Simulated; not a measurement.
# Fe2Br4, r2SCAN: a self-consistent calculation at fixed positions

Program: an electronic-structure code (development build), plane waves with its own PAW datasets. The cell is strained, with displaced atoms. It was generated, and needn't be a real material.

## Input

Lengths are in Å, energies in eV and positions fractional. Keys for the starting density, mixing and convergence are left out.

```yaml
crystal:
  lattice:
    - [5.862146, 3.188132, -0.133645]
    - [-1.936759, 3.158186, -0.186188]
    - [0.043341, -0.329655, 6.16682]
  atoms:
    - { symbol: Fe, position: [0.971012, 0.99276, 0.022409] }
    - { symbol: Fe, position: [0.510247, 0.458954, 0.004632] }
    - { symbol: Br, position: [0.169491, 0.418965, 0.247735] }
    - { symbol: Br, position: [0.657328, 0.109427, 0.252603] }
    - { symbol: Br, position: [0.266641, 0.016035, 0.71688] }
    - { symbol: Br, position: [0.829077, 0.549845, 0.723642] }
kpoints:
  mp_grid: { grid: [3, 5, 3], shift: [0.5, 0.0, 0.5] }
magnetization:
  spin_polarized: false
scf:
  occupations: { method: gaussian, width: 0.1073 }
  lower_state_search: "off"
hamiltonian:
  pseudopotentials: { kind: paw }
  xc: r2scan
basis:
  ecutwfc: 500
```

## Result

- Free energy: -20142.0118 eV per cell, -3357.0020 eV per atom (its zero depends on the PAW datasets)
- Energy extrapolated to zero smearing: -20142.0118 eV per cell
- Valence electrons: 60
- k-points at the start of the run: 23
- Spin: not polarised

Electrons near each atom are the smooth valence density's integral over a sphere (radii in Å: Fe 1.40, Br 1.40). The spheres may overlap, only waves up to 11 Å⁻¹ are summed, and the values aren't ionic charges.

| Atom | Electrons |
|---|---|
| Fe 1 | 15.23 |
| Fe 2 | 15.07 |
| Br 3 | 6.11 |
| Br 4 | 6.14 |
| Br 5 | 6.02 |
| Br 6 | 6.07 |

Long-wave Fourier components of the smooth valence density, as the integral over the cell of the density times exp(-iG·r), in electrons:

| h k l | d, Å | Re | Im |
|---|---|---|---|
| 1 0 0 | 6.659 | 1.60 | 2.64 |
| 0 0 1 | 6.139 | 26.7 | -2.53 |
| 1 0 -1 | 4.618 | -1.19 | 2.90 |
| 1 0 1 | 4.416 | 0.20 | 3.98 |
| 0 1 0 | 3.686 | 0.21 | -6.21 |
| 2 0 0 | 3.329 | 14.8 | 0.26 |
| 0 1 -1 | 3.312 | 4.56 | -1.79 |
| 1 -1 0 | 3.303 | 19.4 | -4.46 |
| 1 1 0 | 3.152 | 17.5 | 4.41 |
| 0 0 2 | 3.070 | 11.0 | -6.17 |
| 0 1 1 | 3.027 | -3.79 | -3.44 |
| 1 -1 1 | 2.996 | 31.3 | -0.82 |
| 2 0 -1 | 2.983 | 29.8 | 5.50 |
| 1 1 -1 | 2.936 | 13.2 | 7.96 |

This state isn't known to be the ground state. Spin polarisation was switched off, and a magnetic state may lie much lower.
